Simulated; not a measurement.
# Ti2Se4Hf2, PBE: a self-consistent calculation at fixed positions

Program: an electronic-structure code (development build), plane waves with its own PAW datasets. The cell is a known structure type with other elements put in, at an estimated volume. It was generated, and needn't be a real material.

## Input

Lengths are in Å, energies in eV and positions fractional. Keys for the starting density, mixing and convergence are left out.

```yaml
crystal:
  lattice:
    - [1.87716102, 3.25133613, 0.0]
    - [-3.75432204, 6.50267227, 0.0]
    - [0.0, 0.0, 6.71620869]
  atoms:
    - { symbol: Ti, position: [0.0, 0.0, 0.0] }
    - { symbol: Ti, position: [0.0, 0.5, 0.0] }
    - { symbol: Se, position: [0.33333, 0.16667, 0.238] }
    - { symbol: Se, position: [0.33333, 0.66667, 0.238] }
    - { symbol: Se, position: [0.66667, 0.33333, 0.762] }
    - { symbol: Se, position: [0.66667, 0.83333, 0.762] }
    - { symbol: Hf, position: [0.0, 0.0, 0.5] }
    - { symbol: Hf, position: [0.0, 0.5, 0.5] }
kpoints:
  mp_grid: { grid: [6, 3, 3], shift: [0.0, 0.0, 0.5] }
magnetization:
  spin_polarized: false
scf:
  occupations: { method: fermi_dirac, width: 0.0138 }
hamiltonian:
  pseudopotentials: { kind: paw }
  xc: pbe
basis:
  ecutwfc: 420
```

## Result

- Free energy: -58325.9123 eV per cell, -7290.7390 eV per atom (its zero depends on the PAW datasets)
- Energy extrapolated to zero smearing: -58325.9063 eV per cell
- Valence electrons: 140
- k-points at the start of the run: 20
- Spin: not polarised

Electrons near each atom are the smooth valence density's integral over a sphere (radii in Å: Ti 1.40, Se 1.40, Hf 1.40). The spheres may overlap, only waves up to 11 Å⁻¹ are summed, and the values aren't ionic charges.

| Atom | Electrons |
|---|---|
| Ti 1 | 10.82 |
| Ti 2 | 10.82 |
| Se 3 | 15.23 |
| Se 4 | 15.23 |
| Se 5 | 15.23 |
| Se 6 | 15.23 |
| Hf 7 | 23.89 |
| Hf 8 | 23.89 |

Long-wave Fourier components of the smooth valence density, as its integral over the cell times exp(-iG·r), in electrons:

| h k l | d, Å | Re | Im |
|---|---|---|---|
| 0 0 1 | 6.716 | -21.5 | 0.00 |
| 0 0 2 | 3.358 | 6.84 | 0.00 |
| 0 2 0 | 3.251 | 29.1 | 0.00 |
| 1 2 0 | 3.251 | 29.1 | 0.00 |
| 1 0 0 | 3.251 | 29.1 | 0.00 |
| 0 2 1 | 2.926 | -58.3 | 0.00 |
| 0 2 -1 | 2.926 | 15.5 | 0.00 |
| 1 0 1 | 2.926 | -58.3 | 0.00 |
| 1 0 -1 | 2.926 | 15.5 | 0.00 |
| 1 2 1 | 2.926 | 15.5 | 0.00 |
| 1 2 -1 | 2.926 | -58.3 | 0.00 |
| 0 2 2 | 2.336 | 53.1 | 0.00 |
| 0 2 -2 | 2.336 | 62.5 | 0.00 |
| 1 2 2 | 2.336 | 62.5 | 0.00 |

This state isn't known to be the ground state.
